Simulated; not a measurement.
# SbCe, a composed functional: a self-consistent calculation at fixed positions

Program: an electronic-structure code (development build), plane waves with its own PAW datasets. The cell is a known structure type with other elements put in, at an estimated volume. It was generated, and needn't be a real material.

## Input

Lengths are in Å, energies in eV and positions fractional. Keys for the starting density, mixing and convergence are left out.

```yaml
crystal:
  lattice:
    - [0.0, 3.191483, 3.191483]
    - [3.191483, 0.0, 3.191483]
    - [3.191483, 3.191483, 0.0]
  atoms:
    - { symbol: Sb, position: [0.0, 0.0, 0.0] }
    - { symbol: Ce, position: [0.5, 0.5, 0.5], spin: 1.0 }
kpoints:
  mp_grid: { grid: [5, 5, 5], shift: [0, 0, 0] }
magnetization:
  spin_polarized: true
scf:
  occupations: { method: gaussian, width: 0.1455 }
hamiltonian:
  pseudopotentials: { kind: paw }
  xc:
    exchange: pbe
    correlation: pbe
    exx: { coeff: 0.455, omega: 0.292 }
basis:
  ecutwfc: 420
```

## Result

- Free energy: -13077.7477 eV per cell, -6538.8739 eV per atom (its zero depends on the PAW datasets)
- Energy extrapolated to zero smearing: -13077.7467 eV per cell
- Valence electrons: 27
- k-points at the start of the run: 10
- Spin: collinear
- Total spin moment of the cell: about 1.0 μB

Electrons near each atom are the smooth valence density's integral over a sphere (radii in Å: Sb 1.40, Ce 1.40). The spheres may overlap, only waves up to 11 Å⁻¹ are summed, and the values aren't ionic charges. The spin moments are the program's own, from other spheres that don't overlap.

| Atom | Electrons | Spin moment, μB |
|---|---|---|
| Sb 1 | 13.33 | -0.02 |
| Ce 2 | 9.22 | 1.01 |

Long-wave Fourier components of the smooth valence density, as its integral over the cell times exp(-iG·r), in electrons:

| h k l | d, Å | Re | Im |
|---|---|---|---|
| 0 0 1 | 3.685 | 4.39 | 0.00 |
| 0 1 0 | 3.685 | 4.39 | 0.00 |
| 1 0 0 | 3.685 | 4.39 | 0.00 |
| 1 1 1 | 3.685 | 4.39 | 0.00 |
| 0 1 1 | 3.192 | 14.4 | 0.00 |
| 1 0 1 | 3.192 | 14.4 | 0.00 |
| 1 1 0 | 3.192 | 14.4 | 0.00 |
| 0 1 -1 | 2.257 | 9.10 | 0.00 |
| 1 0 -1 | 2.257 | 9.10 | 0.00 |
| 1 1 2 | 2.257 | 9.10 | 0.00 |
| 1 2 1 | 2.257 | 9.10 | 0.00 |
| 1 -1 0 | 2.257 | 9.10 | 0.00 |
| 2 1 1 | 2.257 | 9.10 | 0.00 |
| 1 1 -1 | 1.925 | 4.18 | 0.00 |

This state isn't known to be the ground state. An open f shell has many self-consistent states, and a run often ends in a higher one.
